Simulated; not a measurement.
# OAs2Eu4, PBE: a self-consistent calculation at fixed positions

Program: an electronic-structure code (development build), plane waves with its own PAW datasets. The cell is strained, with displaced atoms. It was generated, and needn't be a real material.

## Input

Lengths are in Å, energies in eV and positions fractional. Keys for the starting density, mixing and convergence are left out.

```yaml
crystal:
  lattice:
    - [-0.088978, 4.969049, -0.105401]
    - [4.725682, -0.088978, -0.057992]
    - [2.416328, 2.618107, -8.05944]
  atoms:
    - { symbol: O, position: [0.50432, 0.502457, 0.00272] }
    - { symbol: As, position: [0.127876, 0.13144, 0.733251] }
    - { symbol: As, position: [0.86233, 0.873465, 0.270658] }
    - { symbol: Eu, position: [0.327684, 0.331458, 0.350266] }
    - { symbol: Eu, position: [0.674925, 0.668155, 0.649991] }
    - { symbol: Eu, position: [0.497002, 0.99484, 0.009632] }
    - { symbol: Eu, position: [0.003181, 0.50813, 0.988005] }
kpoints:
  mp_grid: { grid: [4, 4, 3], shift: [0.0, 0.5, 0.5] }
magnetization:
  spin_polarized: false
scf:
  occupations: { method: fermi_dirac }
  lower_state_search: "off"
hamiltonian:
  pseudopotentials: { kind: paw }
  xc: pbe
basis:
  ecutwfc: 420
```

## Result

- Free energy: -45327.5092 eV per cell, -6475.3585 eV per atom (its zero depends on the PAW datasets)
- Energy extrapolated to zero smearing: -45325.8398 eV per cell
- Valence electrons: 104
- k-points at the start of the run: 24
- Spin: not polarised

Electrons near each atom are the smooth valence density's integral over a sphere (radii in Å: O 0.95, As 1.40, Eu 1.40). The spheres may overlap, only waves up to 11 Å⁻¹ are summed, and the values aren't ionic charges.

| Atom | Electrons |
|---|---|
| O 1 | 5.62 |
| As 2 | 14.01 |
| As 3 | 13.99 |
| Eu 4 | 14.69 |
| Eu 5 | 14.69 |
| Eu 6 | 14.86 |
| Eu 7 | 14.82 |

Long-wave Fourier components of the smooth valence density, as its integral over the cell times exp(-iG·r), in electrons:

| h k l | d, Å | Re | Im |
|---|---|---|---|
| 0 0 1 | 7.970 | 15.1 | 0.18 |
| 1 0 1 | 4.799 | -0.33 | 1.94 |
| 1 0 0 | 4.680 | -0.37 | 0.27 |
| 0 1 1 | 4.560 | 0.04 | -0.95 |
| 0 1 0 | 4.496 | -0.60 | 0.87 |
| 0 0 2 | 3.985 | -1.60 | 0.76 |
| 1 0 2 | 3.710 | -1.63 | 2.63 |
| 0 1 2 | 3.576 | -2.09 | -1.10 |
| 1 0 -1 | 3.549 | -1.39 | -2.83 |
| 1 -1 0 | 3.487 | 27.0 | 0.57 |
| 0 1 -1 | 3.485 | -0.99 | 2.48 |
| 1 1 1 | 3.359 | 26.4 | -0.33 |
| 1 -1 1 | 3.209 | -29.1 | -0.41 |
| 1 -1 -1 | 3.181 | -31.0 | -0.07 |

This state isn't known to be the ground state.
